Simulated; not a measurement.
# Bi4Cu4, a composed functional: a self-consistent calculation at fixed positions

Program: an electronic-structure code (development build), plane waves with its own PAW datasets. The cell matches entry 4002817 of the Crystallography Open Database, at 0.986 times its volume per atom.

## Input

Lengths are in Å, energies in eV and positions fractional. Keys for the starting density, mixing and convergence are left out.

```yaml
crystal:
  lattice:
    - [5.164323, 0.0, 0.0]
    - [0.0, 4.21068, 0.0]
    - [0.0, 0.0, 7.82916]
  atoms:
    - { symbol: Bi, position: [0.25, 0.5, 0.18132] }
    - { symbol: Bi, position: [0.75, 0.5, 0.81868] }
    - { symbol: Cu, position: [0.25, 0.0, 0.41838] }
    - { symbol: Cu, position: [0.75, 0.0, 0.58162] }
    - { symbol: Bi, position: [0.25, 0.0, 0.75927] }
    - { symbol: Bi, position: [0.75, 0.0, 0.24073] }
    - { symbol: Cu, position: [0.0, 0.5, 0.5] }
    - { symbol: Cu, position: [0.5, 0.5, 0.5] }
kpoints:
  mp_grid: { grid: [4, 4, 3], shift: [0.0, 0.5, 0.5] }
magnetization:
  spin_polarized: false
scf:
  occupations: { method: fermi_dirac, width: 0.0473 }
  lower_state_search: "off"
hamiltonian:
  pseudopotentials: { kind: paw }
  xc: { exchange: rpbe, correlation: none }
basis:
  ecutwfc: 420
```

## Result

- Free energy: -75458.1104 eV per cell, -9432.2638 eV per atom (its zero depends on the PAW datasets)
- Energy extrapolated to zero smearing: -75458.1002 eV per cell
- Valence electrons: 136
- k-points at the start of the run: 12
- Spin: not polarised

Electrons near each atom are the smooth valence density's integral over a sphere (radii in Å: Bi 1.40, Cu 1.40). The spheres may overlap, only waves up to 11 Å⁻¹ are summed, and the values aren't ionic charges.

| Atom | Electrons |
|---|---|
| Bi 1 | 12.83 |
| Bi 2 | 12.83 |
| Cu 3 | 18.72 |
| Cu 4 | 18.72 |
| Bi 5 | 12.84 |
| Bi 6 | 12.84 |
| Cu 7 | 18.72 |
| Cu 8 | 18.72 |

Long-wave Fourier components of the smooth valence density, as its integral over the cell times exp(-iG·r), in electrons:

| h k l | d, Å | Re | Im |
|---|---|---|---|
| 0 0 1 | 7.829 | -55.2 | 0.00 |
| 1 0 1 | 4.311 | -14.3 | 0.00 |
| 1 0 -1 | 4.311 | 14.3 | 0.00 |
| 0 1 0 | 4.211 | -0.04 | 0.00 |
| 0 0 2 | 3.915 | 16.1 | 0.00 |
| 0 1 1 | 3.708 | -2.84 | 0.00 |
| 0 1 -1 | 3.708 | -2.84 | 0.00 |
| 1 0 2 | 3.120 | 14.8 | 0.00 |
| 1 0 -2 | 3.120 | -14.8 | 0.00 |
| 1 1 1 | 3.012 | 15.9 | 0.00 |
| 1 1 -1 | 3.012 | -15.9 | 0.00 |
| 1 -1 1 | 3.012 | 15.9 | 0.00 |
| 1 -1 -1 | 3.012 | -15.9 | 0.00 |
| 0 1 2 | 2.867 | -18.9 | 0.00 |

This state isn't known to be the ground state.
